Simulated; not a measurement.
# Au2In2, a composed functional: a self-consistent calculation at fixed positions

Program: an electronic-structure code (development build), plane waves with its own PAW datasets. The cell is a known structure type with other elements put in, then strained and with its atoms displaced. It was generated, and needn't be a real material.

## Input

Lengths are in Å, energies in eV and positions fractional. Keys for the starting density, mixing and convergence are left out.

```yaml
crystal:
  lattice:
    - [2.11256, 3.679676, -0.018697]
    - [-2.097314, 3.670874, -0.027404]
    - [0.011551, -0.035312, 5.604315]
  atoms:
    - { symbol: Au, position: [0.986495, 0.007016, 0.980052] }
    - { symbol: Au, position: [0.989997, 0.006061, 0.499405] }
    - { symbol: In, position: [0.335305, 0.327572, 0.251594] }
    - { symbol: In, position: [0.670863, 0.672037, 0.752541] }
kpoints:
  mp_grid: { grid: [5, 5, 3], shift: [0.0, 0.0, 0.0] }
magnetization:
  spin_polarized: false
scf:
  occupations: { method: fermi_dirac }
  lower_state_search: "off"
hamiltonian:
  pseudopotentials: { kind: paw }
  xc: { exchange: r2scan, correlation: pbesol }
basis:
  ecutwfc: 500
```

## Result

- Free energy: -37597.5928 eV per cell, -9399.3982 eV per atom (its zero depends on the PAW datasets)
- Energy extrapolated to zero smearing: -37597.5745 eV per cell
- Valence electrons: 64
- k-points at the start of the run: 38
- Spin: not polarised

Electrons near each atom are the smooth valence density's integral over a sphere (radii in Å: Au 1.40, In 1.40). The spheres may overlap, only waves up to 11 Å⁻¹ are summed, and the values aren't ionic charges.

| Atom | Electrons |
|---|---|
| Au 1 | 18.01 |
| Au 2 | 18.01 |
| In 3 | 11.45 |
| In 4 | 11.51 |

Long-wave Fourier components of the smooth valence density, as its integral over the cell times exp(-iG·r), in electrons:

| h k l | d, Å | Re | Im |
|---|---|---|---|
| 0 0 1 | 5.604 | -0.07 | 1.98 |
| 1 1 0 | 3.675 | 17.8 | 1.07 |
| 1 0 0 | 3.660 | 18.5 | 2.19 |
| 0 1 0 | 3.646 | 18.9 | -1.13 |
| 1 1 -1 | 3.091 | -13.1 | -1.20 |
| 0 1 -1 | 3.070 | 13.4 | -1.32 |
| 1 0 -1 | 3.068 | 13.3 | -1.27 |
| 1 0 1 | 3.061 | -13.6 | 2.13 |
| 1 1 1 | 3.056 | 12.7 | 1.23 |
| 0 1 1 | 3.043 | -13.5 | 1.53 |
| 0 0 2 | 2.802 | 7.47 | 3.20 |
| 1 1 -2 | 2.242 | 22.5 | -1.56 |
| 0 1 -2 | 2.232 | 21.6 | -2.68 |
| 1 0 -2 | 2.228 | 22.0 | -0.88 |

This state isn't known to be the ground state.
